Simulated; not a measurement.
# PtO6, r2SCAN50: a self-consistent calculation at fixed positions

Program: an electronic-structure code (development build), plane waves with its own PAW datasets. The system is an isolated atom, molecule or cluster in a periodic box.

## Input

Lengths are in Å, energies in eV and positions fractional. Keys for the starting density, mixing and convergence are left out.

```yaml
crystal:
  lattice:
    - [12.212722, 0.0, 0.0]
    - [0.0, 12.212722, 0.0]
    - [0.0, 0.0, 12.212722]
  atoms:
    - { symbol: Pt, position: [0.5, 0.5, 0.5] }
    - { symbol: O, position: [0.651032961, 0.5, 0.5] }
    - { symbol: O, position: [0.5, 0.651032961, 0.5] }
    - { symbol: O, position: [0.348967039, 0.5, 0.5] }
    - { symbol: O, position: [0.5, 0.348967039, 0.5] }
    - { symbol: O, position: [0.5, 0.5, 0.651032961] }
    - { symbol: O, position: [0.5, 0.5, 0.348967039] }
kpoints:
  mp_grid: { grid: [1, 1, 1], shift: [0, 0, 0] }
magnetization:
  spin_polarized: false
scf:
  occupations: { method: fermi_dirac }
hamiltonian:
  pseudopotentials: { kind: paw }
  xc: r2scan50
basis:
  ecutwfc: 500
```

## Result

- Free energy: -15901.2485 eV per cell, -2271.6069 eV per atom (its zero depends on the PAW datasets)
- Valence electrons: 54
- Spin: not polarised

Electrons near each atom are the smooth valence density's integral over a sphere (radii in Å: Pt 1.40, O 0.95). The spheres may overlap, only waves up to 11 Å⁻¹ are summed, and the values aren't ionic charges.

| Atom | Electrons |
|---|---|
| Pt 1 | 18.70 |
| O 2 | 5.45 |
| O 3 | 5.40 |
| O 4 | 5.45 |
| O 5 | 5.40 |
| O 6 | 5.45 |
| O 7 | 5.45 |

Long-wave Fourier components of the smooth valence density, as its integral over the cell times exp(-iG·r), in electrons:

| h k l | d, Å | Re | Im |
|---|---|---|---|
| 0 0 1 | 12.213 | -47.6 | 0.00 |
| 0 1 0 | 12.213 | -47.6 | 0.00 |
| 1 0 0 | 12.213 | -47.6 | 0.00 |
| 0 1 1 | 8.636 | 41.4 | 0.00 |
| 0 1 -1 | 8.636 | 41.4 | 0.00 |
| 1 0 1 | 8.636 | 41.4 | 0.00 |
| 1 0 -1 | 8.636 | 41.4 | 0.00 |
| 1 1 0 | 8.636 | 41.4 | 0.00 |
| 1 -1 0 | 8.636 | 41.4 | 0.00 |
| 1 1 1 | 7.051 | -35.5 | 0.00 |
| 1 1 -1 | 7.051 | -35.5 | 0.00 |
| 1 -1 1 | 7.051 | -35.5 | 0.00 |
| 1 -1 -1 | 7.051 | -35.5 | 0.00 |
| 0 0 2 | 6.106 | 33.8 | 0.00 |

This state isn't known to be the ground state.
